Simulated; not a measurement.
# AlVFe2, r2SCAN: a self-consistent calculation at fixed positions

Program: an electronic-structure code (development build), plane waves with its own PAW datasets. The cell is a crystal's, with a point defect. It was generated, and needn't be a real material.

## Input

Lengths are in Å, energies in eV and positions fractional. Keys for the starting density, mixing and convergence are left out.

```yaml
crystal:
  lattice:
    - [2.942141, -0.02796, -3.069909]
    - [-0.021022, 2.972441, 0.006938]
    - [2.815501, -0.014084, 2.943269]
  atoms:
    - { symbol: Al, position: [0.986773, 0.504368, 0.495822] }
    - { symbol: V, position: [0.473557, 0.510655, 0.999037] }
    - { symbol: Fe, position: [0.028679, 0.02659, 0.007548] }
    - { symbol: Fe, position: [0.511356, 0.020732, 0.487784] }
kpoints:
  mp_grid: { grid: [4, 6, 5], shift: [0.0, 0.5, 0.0] }
magnetization:
  spin_polarized: false
scf:
  occupations: { method: gaussian, width: 0.0395 }
  lower_state_search: "off"
hamiltonian:
  pseudopotentials: { kind: paw }
  xc: r2scan
basis:
  ecutwfc: 500
```

## Result

- Free energy: -12429.3451 eV per cell, -3107.3363 eV per atom (its zero depends on the PAW datasets)
- Energy extrapolated to zero smearing: -12429.3451 eV per cell
- Valence electrons: 48
- k-points at the start of the run: 60
- Spin: not polarised

Electrons near each atom are the smooth valence density's integral over a sphere (radii in Å: Al 1.40, V 1.40, Fe 1.40). The spheres may overlap, only waves up to 11 Å⁻¹ are summed, and the values aren't ionic charges.

| Atom | Electrons |
|---|---|
| Al 1 | 2.51 |
| V 2 | 12.36 |
| Fe 3 | 15.98 |
| Fe 4 | 15.94 |

Long-wave Fourier components of the smooth valence density, as its integral over the cell times exp(-iG·r), in electrons:

| h k l | d, Å | Re | Im |
|---|---|---|---|
| 1 0 0 | 4.248 | -8.85 | -3.04 |
| 0 0 1 | 4.069 | 8.73 | -1.63 |
| 1 0 -1 | 3.004 | 14.0 | -4.63 |
| 0 1 0 | 2.972 | 13.9 | -2.85 |
| 1 0 1 | 2.877 | 13.7 | -3.94 |
| 1 -1 0 | 2.451 | 6.67 | 0.89 |
| 1 1 0 | 2.420 | 6.35 | -0.71 |
| 0 1 -1 | 2.408 | -6.59 | 1.34 |
| 0 1 1 | 2.392 | -6.91 | -1.16 |
| 2 0 0 | 2.124 | 22.6 | -2.44 |
| 1 -1 -1 | 2.117 | 23.4 | 1.49 |
| 1 1 -1 | 2.109 | 22.6 | -4.45 |
| 1 -1 1 | 2.082 | 22.8 | 2.03 |
| 1 1 1 | 2.053 | 22.0 | -3.75 |

This state isn't known to be the ground state.
